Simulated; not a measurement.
# Cu2F2, r2SCAN: a self-consistent calculation at fixed positions

Program: an electronic-structure code (development build), plane waves with its own PAW datasets. The cell is a known structure type with other elements put in, at an estimated volume. It was generated, and needn't be a real material.

## Input

Lengths are in Å, energies in eV and positions fractional. Keys for the starting density, mixing and convergence are left out.

```yaml
crystal:
  lattice:
    - [2.41714063, 1.76970737, 0.0]
    - [2.41714063, -1.76970737, 0.0]
    - [0.85650812, 0.0, -5.22545674]
  atoms:
    - { symbol: Cu, position: [0.5, 0.0, 0.0] }
    - { symbol: Cu, position: [0.0, 0.5, 0.5] }
    - { symbol: F, position: [0.4281, 0.5719, 0.75] }
    - { symbol: F, position: [0.5719, 0.4281, 0.25] }
kpoints:
  mp_grid: { grid: [6, 6, 4], shift: [0.0, 0.0, 0.0] }
magnetization:
  spin_polarized: false
scf:
  occupations: { method: tetrahedron }
hamiltonian:
  pseudopotentials: { kind: paw }
  xc: r2scan
basis:
  ecutwfc: 500
```

## Result

- Free energy: -14879.9257 eV per cell, -3719.9814 eV per atom (its zero depends on the PAW datasets)
- Valence electrons: 52
- k-points at the start of the run: 47
- Spin: not polarised

Electrons near each atom are the smooth valence density's integral over a sphere (radii in Å: Cu 1.40, F 0.96). The spheres may overlap, only waves up to 11 Å⁻¹ are summed, and the values aren't ionic charges.

| Atom | Electrons |
|---|---|
| Cu 1 | 18.70 |
| Cu 2 | 18.70 |
| F 3 | 6.78 |
| F 4 | 6.78 |

Long-wave Fourier components of the smooth valence density, as its integral over the cell times exp(-iG·r), in electrons:

| h k l | d, Å | Re | Im |
|---|---|---|---|
| 0 1 0 | 2.842 | -9.44 | 0.00 |
| 1 0 0 | 2.842 | -9.44 | 0.00 |
| 0 0 2 | 2.613 | 17.4 | 0.00 |
| 0 1 1 | 2.605 | 23.0 | 0.00 |
| 1 0 1 | 2.605 | -23.0 | 0.00 |
| 0 1 -1 | 2.402 | 30.3 | 0.00 |
| 1 0 -1 | 2.402 | -30.3 | 0.00 |
| 1 1 0 | 2.385 | -16.6 | 0.00 |
| 0 1 2 | 2.023 | 7.29 | 0.00 |
| 1 0 2 | 2.023 | 7.29 | 0.00 |
| 1 1 2 | 1.923 | -30.1 | 0.00 |
| 0 1 -2 | 1.837 | 6.56 | 0.00 |
| 1 0 -2 | 1.837 | 6.56 | 0.00 |
| 1 -1 0 | 1.770 | -16.6 | 0.00 |

This state isn't known to be the ground state.
